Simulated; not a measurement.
# Ga4Cl4Te4, a composed functional: a self-consistent calculation at fixed positions

Program: an electronic-structure code (development build), plane waves with its own PAW datasets. The cell matches entry 7221395 of the Crystallography Open Database, at 1.035 times its volume per atom.

## Input

Lengths are in Å, energies in eV and positions fractional. Keys for the starting density, mixing and convergence are left out.

```yaml
crystal:
  lattice:
    - [5.919935, 0.0, 0.0]
    - [0.0, 14.633935, 0.0]
    - [0.0, 0.0, 4.129388]
  atoms:
    - { symbol: Ga, position: [0.0208, 0.3135, 0.0] }
    - { symbol: Ga, position: [0.9792, 0.6865, 0.0] }
    - { symbol: Ga, position: [0.5208, 0.1865, 0.5] }
    - { symbol: Ga, position: [0.4792, 0.8135, 0.5] }
    - { symbol: Cl, position: [0.2636, 0.428, 0.0] }
    - { symbol: Cl, position: [0.7364, 0.572, 0.0] }
    - { symbol: Cl, position: [0.7636, 0.072, 0.5] }
    - { symbol: Cl, position: [0.2364, 0.928, 0.5] }
    - { symbol: Te, position: [0.245, 0.1563, 0.0] }
    - { symbol: Te, position: [0.755, 0.8437, 0.0] }
    - { symbol: Te, position: [0.745, 0.3437, 0.5] }
    - { symbol: Te, position: [0.255, 0.6563, 0.5] }
kpoints:
  mp_grid: { grid: [3, 2, 4], shift: [0.0, 0.5, 0.5] }
magnetization:
  spin_polarized: false
scf:
  occupations: { method: gaussian, width: 0.1397 }
  lower_state_search: "off"
hamiltonian:
  pseudopotentials: { kind: paw }
  xc: { exchange: slater, correlation: lda }
basis:
  ecutwfc: 420
```

## Result

- Free energy: -46320.7704 eV per cell, -3860.0642 eV per atom (its zero depends on the PAW datasets)
- Energy extrapolated to zero smearing: -46320.7704 eV per cell
- Valence electrons: 144
- k-points at the start of the run: 4
- Spin: not polarised

Electrons near each atom are the smooth valence density's integral over a sphere (radii in Å: Ga 1.40, Cl 1.28, Te 1.40). The spheres may overlap, only waves up to 11 Å⁻¹ are summed, and the values aren't ionic charges.

| Atom | Electrons |
|---|---|
| Ga 1 | 12.11 |
| Ga 2 | 12.11 |
| Ga 3 | 12.11 |
| Ga 4 | 12.11 |
| Cl 5 | 6.17 |
| Cl 6 | 6.17 |
| Cl 7 | 6.17 |
| Cl 8 | 6.17 |
| Te 9 | 14.11 |
| Te 10 | 14.11 |
| Te 11 | 14.11 |
| Te 12 | 14.11 |

Long-wave Fourier components of the smooth valence density, as its integral over the cell times exp(-iG·r), in electrons:

| h k l | d, Å | Re | Im |
|---|---|---|---|
| 0 2 0 | 7.317 | -39.8 | 0.00 |
| 1 1 0 | 5.488 | -14.7 | 0.00 |
| 1 -1 0 | 5.488 | -14.7 | 0.00 |
| 1 2 0 | 4.602 | -25.1 | 0.00 |
| 1 -2 0 | 4.602 | 25.1 | 0.00 |
| 0 1 1 | 3.974 | -7.36 | 0.00 |
| 0 1 -1 | 3.974 | -7.36 | 0.00 |
| 1 3 0 | 3.765 | 35.9 | 0.00 |
| 1 -3 0 | 3.765 | 35.9 | 0.00 |
| 0 4 0 | 3.659 | -35.8 | 0.00 |
| 1 0 1 | 3.387 | 38.1 | 0.00 |
| 1 0 -1 | 3.387 | 38.1 | 0.00 |
| 1 1 1 | 3.300 | -45.2 | 0.00 |
| 1 1 -1 | 3.300 | -45.2 | 0.00 |

This state isn't known to be the ground state.
